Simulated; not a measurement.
# Gd3Pd3Zn2, PBE: a self-consistent calculation at fixed positions

Program: an electronic-structure code (development build), plane waves with its own PAW datasets. The cell is a crystal's, with a point defect. It was generated, and needn't be a real material.

## Input

Lengths are in Å, energies in eV and positions fractional. Keys for the starting density, mixing and convergence are left out.

```yaml
crystal:
  lattice:
    - [3.615247, 6.218428, 0.050107]
    - [-3.550254, 6.180904, 0.003292]
    - [0.02419, 0.01593, 3.716153]
  atoms:
    - { symbol: Gd, position: [0.617438, 0.406886, 0.934805] }
    - { symbol: Gd, position: [0.402435, 0.996442, 0.995196] }
    - { symbol: Gd, position: [0.996991, 0.575522, 0.027861] }
    - { symbol: Pd, position: [0.991815, 0.026727, 0.003768] }
    - { symbol: Pd, position: [0.641979, 0.683234, 0.541781] }
    - { symbol: Pd, position: [0.357203, 0.314424, 0.523064] }
    - { symbol: Zn, position: [0.246509, 0.781932, 0.507212] }
    - { symbol: Zn, position: [0.757697, 0.00575, 0.460888] }
kpoints:
  mp_grid: { grid: [3, 3, 5], shift: [0.0, 0.0, 0.5] }
magnetization:
  spin_polarized: false
scf:
  occupations: { method: fermi_dirac }
  lower_state_search: "off"
hamiltonian:
  pseudopotentials: { kind: paw }
  xc: pbe
basis:
  ecutwfc: 420
```

## Result

- Free energy: -55536.1930 eV per cell, -6942.0241 eV per atom (its zero depends on the PAW datasets)
- Energy extrapolated to zero smearing: -55534.9241 eV per cell
- Valence electrons: 132
- k-points at the start of the run: 23
- Spin: not polarised

Electrons near each atom are the smooth valence density's integral over a sphere (radii in Å: Gd 1.40, Pd 1.40, Zn 1.40). The spheres may overlap, only waves up to 11 Å⁻¹ are summed, and the values aren't ionic charges.

| Atom | Electrons |
|---|---|
| Gd 1 | 16.06 |
| Gd 2 | 16.06 |
| Gd 3 | 15.86 |
| Pd 4 | 17.41 |
| Pd 5 | 17.58 |
| Pd 6 | 17.42 |
| Zn 7 | 11.37 |
| Zn 8 | 11.41 |

Long-wave Fourier components of the smooth valence density, as its integral over the cell times exp(-iG·r), in electrons:

| h k l | d, Å | Re | Im |
|---|---|---|---|
| 1 0 0 | 6.232 | -12.0 | 2.56 |
| 1 1 0 | 6.199 | 1.66 | 2.15 |
| 0 1 0 | 6.176 | 4.89 | 6.33 |
| 0 0 1 | 3.716 | 4.42 | 6.44 |
| 2 1 0 | 3.596 | 13.8 | 17.5 |
| 1 -1 0 | 3.582 | 11.8 | -14.1 |
| 1 2 0 | 3.564 | 30.1 | -7.53 |
| 1 0 1 | 3.214 | 19.6 | -7.16 |
| 1 1 1 | 3.199 | 10.5 | -8.25 |
| 0 1 -1 | 3.194 | 2.85 | -4.24 |
| 1 1 -1 | 3.175 | 0.15 | -15.1 |
| 0 1 1 | 3.174 | 5.84 | -16.1 |
| 1 0 -1 | 3.170 | 22.0 | 10.8 |
| 2 0 0 | 3.116 | 5.18 | 1.51 |

This state isn't known to be the ground state.
